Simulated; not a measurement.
# SrCd, PBE: a self-consistent calculation at fixed positions

Program: an electronic-structure code (development build), plane waves with its own PAW datasets. The cell is strained, with displaced atoms. It was generated, and needn't be a real material.

## Input

Lengths are in Å, energies in eV and positions fractional. Keys for the starting density, mixing and convergence are left out.

```yaml
crystal:
  lattice:
    - [3.908307, -0.011583, 0.0317]
    - [-0.011583, 3.992033, -0.044226]
    - [0.0317, -0.044226, 4.013779]
  atoms:
    - { symbol: Sr, position: [0.466885, 0.482952, 0.492493] }
    - { symbol: Cd, position: [0.958008, 0.055688, 0.9236] }
kpoints:
  mp_grid: { grid: [5, 5, 5], shift: [0.5, 0.5, 0.5] }
magnetization:
  spin_polarized: false
scf:
  occupations: { method: fermi_dirac }
  lower_state_search: "off"
hamiltonian:
  pseudopotentials: { kind: paw }
  xc: pbe
basis:
  ecutwfc: 420
```

## Result

- Free energy: -11799.1055 eV per cell, -5899.5527 eV per atom (its zero depends on the PAW datasets)
- Energy extrapolated to zero smearing: -11799.0758 eV per cell
- Valence electrons: 30
- k-points at the start of the run: 63
- Spin: not polarised

Electrons near each atom are the smooth valence density's integral over a sphere (radii in Å: Sr 1.40, Cd 1.40). The spheres may overlap, only waves up to 11 Å⁻¹ are summed, and the values aren't ionic charges.

| Atom | Electrons |
|---|---|
| Sr 1 | 8.06 |
| Cd 2 | 18.76 |

Long-wave Fourier components of the smooth valence density, as its integral over the cell times exp(-iG·r), in electrons:

| h k l | d, Å | Re | Im |
|---|---|---|---|
| 0 0 1 | 4.013 | 7.91 | 7.03 |
| 0 1 0 | 3.991 | 8.77 | -6.07 |
| 1 0 0 | 3.908 | 9.24 | 2.84 |
| 0 1 -1 | 2.861 | 13.1 | -9.34 |
| 1 0 1 | 2.822 | 13.6 | 9.79 |
| 1 -1 0 | 2.800 | 14.6 | 7.79 |
| 0 1 1 | 2.799 | 16.8 | 2.31 |
| 1 1 0 | 2.784 | 16.7 | 0.20 |
| 1 0 -1 | 2.778 | 16.5 | -2.06 |
| 1 -1 1 | 2.326 | 1.74 | 9.15 |
| 1 1 -1 | 2.292 | 5.95 | -6.58 |
| 1 1 1 | 2.283 | 6.90 | 2.97 |
| 1 -1 -1 | 2.268 | 7.39 | 1.24 |
| 0 0 2 | 2.006 | 7.62 | 7.82 |

This state isn't known to be the ground state.
